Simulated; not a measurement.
# O4F4Sb4, RPBE: a self-consistent calculation at fixed positions

Program: an electronic-structure code (development build), plane waves with its own PAW datasets. The cell is strained, with displaced atoms. It was generated, and needn't be a real material.

## Input

Lengths are in Å, energies in eV and positions fractional. Keys for the starting density, mixing and convergence are left out.

```yaml
crystal:
  lattice:
    - [9.042389, 0.036135, 0.018293]
    - [0.016693, 4.147805, -0.007785]
    - [0.011304, -0.010414, 5.502421]
  atoms:
    - { symbol: O, position: [0.09568, 0.747431, 0.091319] }
    - { symbol: O, position: [0.447378, 0.265059, 0.625907] }
    - { symbol: O, position: [0.536445, 0.766589, 0.366972] }
    - { symbol: O, position: [0.964109, 0.263082, 0.93722] }
    - { symbol: F, position: [0.253583, 0.259552, 0.096692] }
    - { symbol: F, position: [0.245081, 0.760826, 0.580436] }
    - { symbol: F, position: [0.768848, 0.236059, 0.470739] }
    - { symbol: F, position: [0.732739, 0.723765, 0.979419] }
    - { symbol: Sb, position: [0.073375, 0.273119, 0.23736] }
    - { symbol: Sb, position: [0.442059, 0.723204, 0.730628] }
    - { symbol: Sb, position: [0.574208, 0.304286, 0.279617] }
    - { symbol: Sb, position: [0.911684, 0.788993, 0.78677] }
kpoints:
  mp_grid: { grid: [2, 4, 3], shift: [0.5, 0.5, 0.5] }
magnetization:
  spin_polarized: false
scf:
  occupations: { method: fermi_dirac }
  lower_state_search: "off"
hamiltonian:
  pseudopotentials: { kind: paw }
  xc: rpbe
basis:
  ecutwfc: 420
```

## Result

- Free energy: -31489.4318 eV per cell, -2624.1193 eV per atom (its zero depends on the PAW datasets)
- Energy extrapolated to zero smearing: -31489.4318 eV per cell
- Valence electrons: 112
- k-points at the start of the run: 12
- Spin: not polarised

Electrons near each atom are the smooth valence density's integral over a sphere (radii in Å: O 0.95, F 0.96, Sb 1.40). The spheres may overlap, only waves up to 11 Å⁻¹ are summed, and the values aren't ionic charges.

| Atom | Electrons |
|---|---|
| O 1 | 5.60 |
| O 2 | 5.70 |
| O 3 | 5.71 |
| O 4 | 5.73 |
| F 5 | 6.82 |
| F 6 | 6.72 |
| F 7 | 6.69 |
| F 8 | 6.73 |
| Sb 9 | 13.64 |
| Sb 10 | 13.20 |
| Sb 11 | 13.05 |
| Sb 12 | 12.95 |

Long-wave Fourier components of the smooth valence density, as its integral over the cell times exp(-iG·r), in electrons:

| h k l | d, Å | Re | Im |
|---|---|---|---|
| 1 0 0 | 9.042 | -1.65 | -0.36 |
| 0 0 1 | 5.502 | 1.89 | -2.20 |
| 1 0 1 | 4.709 | 18.1 | -1.69 |
| 1 0 -1 | 4.692 | 22.1 | 1.42 |
| 2 0 0 | 4.521 | 17.9 | -2.25 |
| 0 1 0 | 4.148 | -5.19 | 0.17 |
| 1 1 0 | 3.781 | 4.56 | -2.69 |
| 1 -1 0 | 3.759 | 5.52 | 4.16 |
| 2 0 1 | 3.500 | -37.0 | -1.73 |
| 2 0 -1 | 3.486 | 36.3 | -3.50 |
| 0 1 -1 | 3.318 | 31.3 | -1.21 |
| 0 1 1 | 3.306 | -33.9 | 7.64 |
| 1 1 -1 | 3.119 | -14.4 | -4.72 |
| 1 1 1 | 3.114 | -22.3 | 3.09 |

This state isn't known to be the ground state.
